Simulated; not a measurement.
# Ni4Ge2O8, a composed functional: a self-consistent calculation at fixed positions

Program: an electronic-structure code (development build), plane waves with its own PAW datasets. The cell is a known structure type with other elements put in, at an estimated volume. It was generated, and needn't be a real material.

## Input

Lengths are in Å, energies in eV and positions fractional. Keys for the starting density, mixing and convergence are left out.

```yaml
crystal:
  lattice:
    - [0.0, 4.09928592, 4.09928592]
    - [4.09928592, 0.0, 4.09928592]
    - [4.09928592, 4.09928592, 0.0]
  atoms:
    - { symbol: Ni, position: [0.625, 0.625, 0.625] }
    - { symbol: Ni, position: [0.125, 0.625, 0.625] }
    - { symbol: Ni, position: [0.625, 0.625, 0.125] }
    - { symbol: Ni, position: [0.625, 0.125, 0.625] }
    - { symbol: Ge, position: [0.0, 0.0, 0.0] }
    - { symbol: Ge, position: [0.25, 0.25, 0.25] }
    - { symbol: O, position: [0.3689, 0.3689, 0.3689] }
    - { symbol: O, position: [0.3567, 0.8811, 0.8811] }
    - { symbol: O, position: [0.3689, 0.3689, 0.8933] }
    - { symbol: O, position: [0.8811, 0.3567, 0.8811] }
    - { symbol: O, position: [0.8933, 0.3689, 0.3689] }
    - { symbol: O, position: [0.8811, 0.8811, 0.8811] }
    - { symbol: O, position: [0.3689, 0.8933, 0.3689] }
    - { symbol: O, position: [0.8811, 0.8811, 0.3567] }
kpoints:
  mp_grid: { grid: [4, 4, 4], shift: [0.0, 0.0, 0.0] }
magnetization:
  spin_polarized: false
scf:
  occupations: { method: fermi_dirac, width: 0.0967 }
  lower_state_search: "off"
hamiltonian:
  pseudopotentials: { kind: paw }
  xc:
    exchange: { pbe: { weight: 1.0, kappa: 0.744, mu: 0.1067 } }
    correlation: pbe
basis:
  ecutwfc: 420
```

## Result

- Free energy: -36101.4273 eV per cell, -2578.6734 eV per atom (its zero depends on the PAW datasets)
- Energy extrapolated to zero smearing: -36101.1025 eV per cell
- Valence electrons: 148
- k-points at the start of the run: 8
- Spin: not polarised

Electrons near each atom are the smooth valence density's integral over a sphere (radii in Å: Ni 1.38, Ge 1.40, O 0.95). The spheres may overlap, only waves up to 11 Å⁻¹ are summed, and the values aren't ionic charges.

| Atom | Electrons |
|---|---|
| Ni 1 | 17.65 |
| Ni 2 | 17.65 |
| Ni 3 | 17.65 |
| Ni 4 | 17.65 |
| Ge 5 | 15.92 |
| Ge 6 | 15.92 |
| O 7 | 5.75 |
| O 8 | 5.75 |
| O 9 | 5.75 |
| O 10 | 5.75 |
| O 11 | 5.75 |
| O 12 | 5.75 |
| O 13 | 5.75 |
| O 14 | 5.75 |

Long-wave Fourier components of the smooth valence density, as its integral over the cell times exp(-iG·r), in electrons:

| h k l | d, Å | Re | Im |
|---|---|---|---|
| 0 0 1 | 4.733 | -9.01 | 9.01 |
| 0 1 0 | 4.733 | -9.01 | 9.01 |
| 1 0 0 | 4.733 | -9.01 | 9.01 |
| 1 1 1 | 4.733 | -9.01 | -9.01 |
| 0 1 -1 | 2.899 | 18.8 | 0.00 |
| 1 0 -1 | 2.899 | 18.8 | 0.00 |
| 1 1 2 | 2.899 | 18.8 | 0.00 |
| 1 2 1 | 2.899 | 18.8 | 0.00 |
| 1 -1 0 | 2.899 | 18.8 | 0.00 |
| 2 1 1 | 2.899 | 18.8 | 0.00 |
| 0 1 2 | 2.472 | 26.2 | 26.2 |
| 0 2 1 | 2.472 | 26.2 | 26.2 |
| 1 0 2 | 2.472 | 26.2 | 26.2 |
| 1 1 -1 | 2.472 | 26.2 | -26.2 |

This state isn't known to be the ground state.
